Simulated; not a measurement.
# CoLa2In8, PBE: a self-consistent calculation at fixed positions

Program: an electronic-structure code (development build), plane waves with its own PAW datasets. The cell is a known structure type with other elements put in, then strained and with its atoms displaced. It was generated, and needn't be a real material.

## Input

Lengths are in Å, energies in eV and positions fractional. Keys for the starting density, mixing and convergence are left out.

```yaml
crystal:
  lattice:
    - [4.650793, -0.058601, -0.05409]
    - [-0.058601, 4.561415, 0.032476]
    - [-0.142122, 0.085332, 12.036631]
  atoms:
    - { symbol: Co, position: [0.981595, 0.034164, 0.998959], spin: 3.0 }
    - { symbol: La, position: [0.962564, 0.97596, 0.305434] }
    - { symbol: La, position: [0.926671, 0.005276, 0.709106] }
    - { symbol: In, position: [0.541153, 0.013867, 0.484634] }
    - { symbol: In, position: [0.058114, 0.521498, 0.495968] }
    - { symbol: In, position: [0.524026, 0.055432, 0.100058] }
    - { symbol: In, position: [0.981235, 0.427556, 0.109091] }
    - { symbol: In, position: [0.472224, 0.000914, 0.884725] }
    - { symbol: In, position: [0.969067, 0.567124, 0.882194] }
    - { symbol: In, position: [0.52865, 0.454852, 0.315075] }
    - { symbol: In, position: [0.466554, 0.504821, 0.698949] }
kpoints:
  mp_grid: { grid: [4, 4, 2], shift: [0.5, 0.5, 0.5] }
magnetization:
  spin_polarized: true
scf:
  occupations: { method: fermi_dirac }
hamiltonian:
  pseudopotentials: { kind: paw }
  xc: pbe
basis:
  ecutwfc: 420
```

## Result

- Free energy: -62409.8316 eV per cell, -5673.6211 eV per atom (its zero depends on the PAW datasets)
- Energy extrapolated to zero smearing: -62409.7533 eV per cell
- Valence electrons: 143
- k-points at the start of the run: 16
- Spin: collinear, with every site's spin moment under 0.01 μB

Electrons near each atom are the smooth valence density's integral over a sphere (radii in Å: Co 1.39, La 1.40, In 1.40). The spheres may overlap, only waves up to 11 Å⁻¹ are summed, and the values aren't ionic charges.

| Atom | Electrons |
|---|---|
| Co 1 | 16.96 |
| La 2 | 8.39 |
| La 3 | 8.38 |
| In 4 | 11.55 |
| In 5 | 11.49 |
| In 6 | 11.69 |
| In 7 | 11.75 |
| In 8 | 11.67 |
| In 9 | 11.66 |
| In 10 | 11.58 |
| In 11 | 11.54 |

Long-wave Fourier components of the smooth valence density, as its integral over the cell times exp(-iG·r), in electrons:

| h k l | d, Å | Re | Im |
|---|---|---|---|
| 0 0 1 | 12.033 | 15.1 | 0.71 |
| 0 0 2 | 6.017 | 15.5 | 6.25 |
| 1 0 0 | 4.649 | 7.79 | 8.08 |
| 0 1 0 | 4.560 | 9.94 | -8.13 |
| 1 0 -1 | 4.370 | 13.9 | 3.71 |
| 1 0 1 | 4.303 | 21.3 | 3.38 |
| 0 1 1 | 4.284 | 9.67 | -6.36 |
| 0 1 -1 | 4.245 | 27.5 | -5.55 |
| 0 0 3 | 4.011 | 3.73 | -8.61 |
| 1 0 -2 | 3.720 | 17.2 | 0.01 |
| 0 1 2 | 3.659 | 10.2 | -0.98 |
| 1 0 2 | 3.638 | 17.0 | -2.89 |
| 0 1 -2 | 3.610 | 27.5 | -4.81 |
| 1 -1 0 | 3.297 | -10.0 | 3.38 |

This state isn't known to be the ground state.
